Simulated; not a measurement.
# Br11ClTi4Cs4, r2SCAN: a self-consistent calculation at fixed positions

Program: an electronic-structure code (development build), plane waves with its own PAW datasets. The cell is a crystal's, with a point defect. It was generated, and needn't be a real material.

## Input

Lengths are in Å, energies in eV and positions fractional. Keys for the starting density, mixing and convergence are left out.

```yaml
crystal:
  lattice:
    - [3.869172, 6.699811, 0.00117]
    - [-3.864772, 6.697271, -0.000201]
    - [0.002277, 0.00093, 12.834124]
  atoms:
    - { symbol: Br, position: [0.162314, 0.155629, 0.12313] }
    - { symbol: Br, position: [0.156849, 0.169677, 0.630052] }
    - { symbol: Br, position: [0.832754, 0.314595, 0.382982] }
    - { symbol: Br, position: [0.839327, 0.315871, 0.87837] }
    - { symbol: Cl, position: [0.671013, 0.144635, 0.130096] }
    - { symbol: Br, position: [0.675475, 0.161724, 0.616139] }
    - { symbol: Br, position: [0.843434, 0.830934, 0.369621] }
    - { symbol: Br, position: [0.818601, 0.82714, 0.875898] }
    - { symbol: Br, position: [0.166768, 0.675855, 0.127351] }
    - { symbol: Br, position: [0.171138, 0.647873, 0.629586] }
    - { symbol: Br, position: [0.338336, 0.814348, 0.373661] }
    - { symbol: Br, position: [0.333252, 0.821241, 0.877454] }
    - { symbol: Ti, position: [0.994636, 0.012191, 0.004207] }
    - { symbol: Ti, position: [0.997476, 0.003511, 0.500659] }
    - { symbol: Ti, position: [0.003961, 0.994413, 0.253054] }
    - { symbol: Ti, position: [0.996045, 0.023774, 0.753376] }
    - { symbol: Cs, position: [0.330001, 0.331451, 0.367483] }
    - { symbol: Cs, position: [0.341819, 0.327884, 0.874122] }
    - { symbol: Cs, position: [0.660258, 0.676649, 0.129075] }
    - { symbol: Cs, position: [0.644118, 0.696228, 0.627176] }
kpoints:
  mp_grid: { grid: [3, 3, 2], shift: [0.0, 0.0, 0.0] }
magnetization:
  spin_polarized: false
scf:
  occupations: { method: fermi_dirac }
  lower_state_search: "off"
hamiltonian:
  pseudopotentials: { kind: paw }
  xc: r2scan
total_charge: 1
basis:
  ecutwfc: 500
```

## Result

- Free energy: -64603.3404 eV per cell, -3230.1670 eV per atom (its zero depends on the PAW datasets)
- Energy extrapolated to zero smearing: -64602.9489 eV per cell
- Valence electrons: 167
- k-points at the start of the run: 10
- Spin: not polarised

Electrons near each atom are the smooth valence density's integral over a sphere (radii in Å: Br 1.40, Cl 1.28, Ti 1.40, Cs 1.40). The spheres may overlap, only waves up to 11 Å⁻¹ are summed, and the values aren't ionic charges.

| Atom | Electrons |
|---|---|
| Br 1 | 6.13 |
| Br 2 | 6.13 |
| Br 3 | 6.14 |
| Br 4 | 6.16 |
| Cl 5 | 6.19 |
| Br 6 | 6.12 |
| Br 7 | 6.12 |
| Br 8 | 6.07 |
| Br 9 | 6.12 |
| Br 10 | 6.07 |
| Br 11 | 6.10 |
| Br 12 | 6.09 |
| Ti 13 | 10.56 |
| Ti 14 | 10.58 |
| Ti 15 | 10.58 |
| Ti 16 | 10.57 |
| Cs 17 | 6.66 |
| Cs 18 | 6.66 |
| Cs 19 | 6.66 |
| Cs 20 | 6.66 |

Long-wave Fourier components of the smooth valence density, as its integral over the cell times exp(-iG·r), in electrons:

| h k l | d, Å | Re | Im |
|---|---|---|---|
| 0 0 1 | 12.834 | 0.29 | -0.91 |
| 1 0 0 | 6.700 | 39.2 | 0.61 |
| 1 1 0 | 6.699 | 41.0 | -0.40 |
| 0 1 0 | 6.696 | 42.5 | -1.11 |
| 0 0 2 | 6.417 | -1.15 | -0.06 |
| 1 0 1 | 5.940 | -0.33 | -0.39 |
| 1 1 1 | 5.939 | 1.77 | -2.18 |
| 1 0 -1 | 5.938 | -0.16 | 0.68 |
| 1 1 -1 | 5.938 | -3.06 | 0.53 |
| 0 1 -1 | 5.937 | -1.30 | 1.33 |
| 0 1 1 | 5.936 | 3.26 | -1.20 |
| 1 0 2 | 4.635 | 2.19 | 1.98 |
| 1 1 2 | 4.634 | -0.79 | 0.83 |
| 0 1 -2 | 4.634 | -2.14 | 0.72 |

This state isn't known to be the ground state.
